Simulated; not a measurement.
# CaAu2Ge2, r2SCAN: a self-consistent calculation at fixed positions

Program: an electronic-structure code (development build), plane waves with its own PAW datasets. The cell matches entry 7209401 of the Crystallography Open Database, at 1.022 times its volume per atom.

## Input

Lengths are in Å, energies in eV and positions fractional. Keys for the starting density, mixing and convergence are left out.

```yaml
crystal:
  lattice:
    - [-2.230978, 2.230978, 5.15189729]
    - [2.230978, -2.230978, 5.15189729]
    - [2.230978, 2.230978, -5.15189729]
  atoms:
    - { symbol: Ca, position: [0.0, 0.0, 0.0] }
    - { symbol: Au, position: [0.75, 0.25, 0.5] }
    - { symbol: Au, position: [0.25, 0.75, 0.5] }
    - { symbol: Ge, position: [0.379, 0.379, 0.0] }
    - { symbol: Ge, position: [0.621, 0.621, 0.0] }
kpoints:
  mp_grid: { grid: [5, 5, 6], shift: [0.5, 0.5, 0.5] }
magnetization:
  spin_polarized: false
scf:
  occupations: { method: fermi_dirac }
hamiltonian:
  pseudopotentials: { kind: paw }
  xc: r2scan
basis:
  ecutwfc: 500
```

## Result

- Free energy: -36756.8035 eV per cell, -7351.3607 eV per atom (its zero depends on the PAW datasets)
- Energy extrapolated to zero smearing: -36756.7813 eV per cell
- Valence electrons: 76
- k-points at the start of the run: 45
- Spin: not polarised

Electrons near each atom are the smooth valence density's integral over a sphere (radii in Å: Ca 1.40, Au 1.40, Ge 1.40). The spheres may overlap, only waves up to 11 Å⁻¹ are summed, and the values aren't ionic charges.

| Atom | Electrons |
|---|---|
| Ca 1 | 8.29 |
| Au 2 | 18.04 |
| Au 3 | 18.04 |
| Ge 4 | 13.13 |
| Ge 5 | 13.13 |

Long-wave Fourier components of the smooth valence density, as its integral over the cell times exp(-iG·r), in electrons:

| h k l | d, Å | Re | Im |
|---|---|---|---|
| 1 1 -1 | 5.152 | -22.9 | 0.00 |
| 0 1 0 | 4.095 | -9.37 | 0.00 |
| 0 1 -1 | 4.095 | -9.37 | 0.00 |
| 1 0 0 | 4.095 | -9.37 | 0.00 |
| 1 0 -1 | 4.095 | -9.37 | 0.00 |
| 0 0 1 | 3.155 | 1.13 | 0.00 |
| 1 -1 0 | 3.155 | 1.11 | 0.00 |
| 1 2 -2 | 2.722 | 16.9 | 0.00 |
| 1 2 -1 | 2.722 | 16.9 | 0.00 |
| 2 1 -2 | 2.722 | 16.9 | 0.00 |
| 2 1 -1 | 2.722 | 16.9 | 0.00 |
| 0 2 -1 | 2.691 | 27.1 | 0.00 |
| 1 1 0 | 2.691 | 27.1 | 0.00 |
| 1 1 -2 | 2.691 | 27.1 | 0.00 |

This state isn't known to be the ground state.
